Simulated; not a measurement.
# Pt4Bi8, r2SCAN: a self-consistent calculation at fixed positions

Program: an electronic-structure code (development build), plane waves with its own PAW datasets. The cell matches entry 9012882 of the Crystallography Open Database, at 0.997 times its volume per atom.

## Input

Lengths are in Å, energies in eV and positions fractional. Keys for the starting density, mixing and convergence are left out.

```yaml
crystal:
  lattice:
    - [6.67532504, 0.0, 0.0]
    - [0.0, 6.67532504, 0.0]
    - [0.0, 0.0, 6.67532504]
  atoms:
    - { symbol: Pt, position: [0.0, 0.0, 0.0] }
    - { symbol: Pt, position: [0.5, 0.0, 0.5] }
    - { symbol: Pt, position: [0.5, 0.5, 0.0] }
    - { symbol: Pt, position: [0.0, 0.5, 0.5] }
    - { symbol: Bi, position: [0.38, 0.38, 0.38] }
    - { symbol: Bi, position: [0.12, 0.62, 0.88] }
    - { symbol: Bi, position: [0.88, 0.12, 0.62] }
    - { symbol: Bi, position: [0.62, 0.88, 0.12] }
    - { symbol: Bi, position: [0.62, 0.62, 0.62] }
    - { symbol: Bi, position: [0.88, 0.38, 0.12] }
    - { symbol: Bi, position: [0.12, 0.88, 0.38] }
    - { symbol: Bi, position: [0.38, 0.12, 0.88] }
kpoints:
  mp_grid: { grid: [3, 3, 3], shift: [0.0, 0.0, 0.0] }
magnetization:
  spin_polarized: false
scf:
  occupations: { method: fermi_dirac }
  lower_state_search: "off"
hamiltonian:
  pseudopotentials: { kind: paw }
  xc: r2scan
basis:
  ecutwfc: 500
```

## Result

- Free energy: -149437.9100 eV per cell, -12453.1592 eV per atom (its zero depends on the PAW datasets)
- Energy extrapolated to zero smearing: -149437.8471 eV per cell
- Valence electrons: 192
- k-points at the start of the run: 4
- Spin: not polarised

Electrons near each atom are the smooth valence density's integral over a sphere (radii in Å: Pt 1.40, Bi 1.40). The spheres may overlap, only waves up to 11 Å⁻¹ are summed, and the values aren't ionic charges.

| Atom | Electrons |
|---|---|
| Pt 1 | 17.09 |
| Pt 2 | 17.09 |
| Pt 3 | 17.09 |
| Pt 4 | 17.09 |
| Bi 5 | 12.96 |
| Bi 6 | 12.96 |
| Bi 7 | 12.96 |
| Bi 8 | 12.96 |
| Bi 9 | 12.96 |
| Bi 10 | 12.96 |
| Bi 11 | 12.96 |
| Bi 12 | 12.96 |

Long-wave Fourier components of the smooth valence density, as its integral over the cell times exp(-iG·r), in electrons:

| h k l | d, Å | Re | Im |
|---|---|---|---|
| 1 1 1 | 3.854 | 22.0 | 0.00 |
| 1 1 -1 | 3.854 | 22.0 | 0.00 |
| 1 -1 1 | 3.854 | 22.0 | 0.00 |
| 1 -1 -1 | 3.854 | 22.0 | 0.00 |
| 0 0 2 | 3.338 | 52.2 | 0.00 |
| 0 2 0 | 3.338 | 52.2 | 0.00 |
| 2 0 0 | 3.338 | 52.2 | 0.00 |
| 0 2 1 | 2.985 | 42.9 | 0.00 |
| 0 2 -1 | 2.985 | -42.9 | 0.00 |
| 1 0 2 | 2.985 | 42.9 | 0.00 |
| 1 0 -2 | 2.985 | -42.9 | 0.00 |
| 2 1 0 | 2.985 | 42.9 | 0.00 |
| 2 -1 0 | 2.985 | -42.9 | 0.00 |
| 1 2 1 | 2.725 | -28.1 | 0.00 |

This state isn't known to be the ground state.
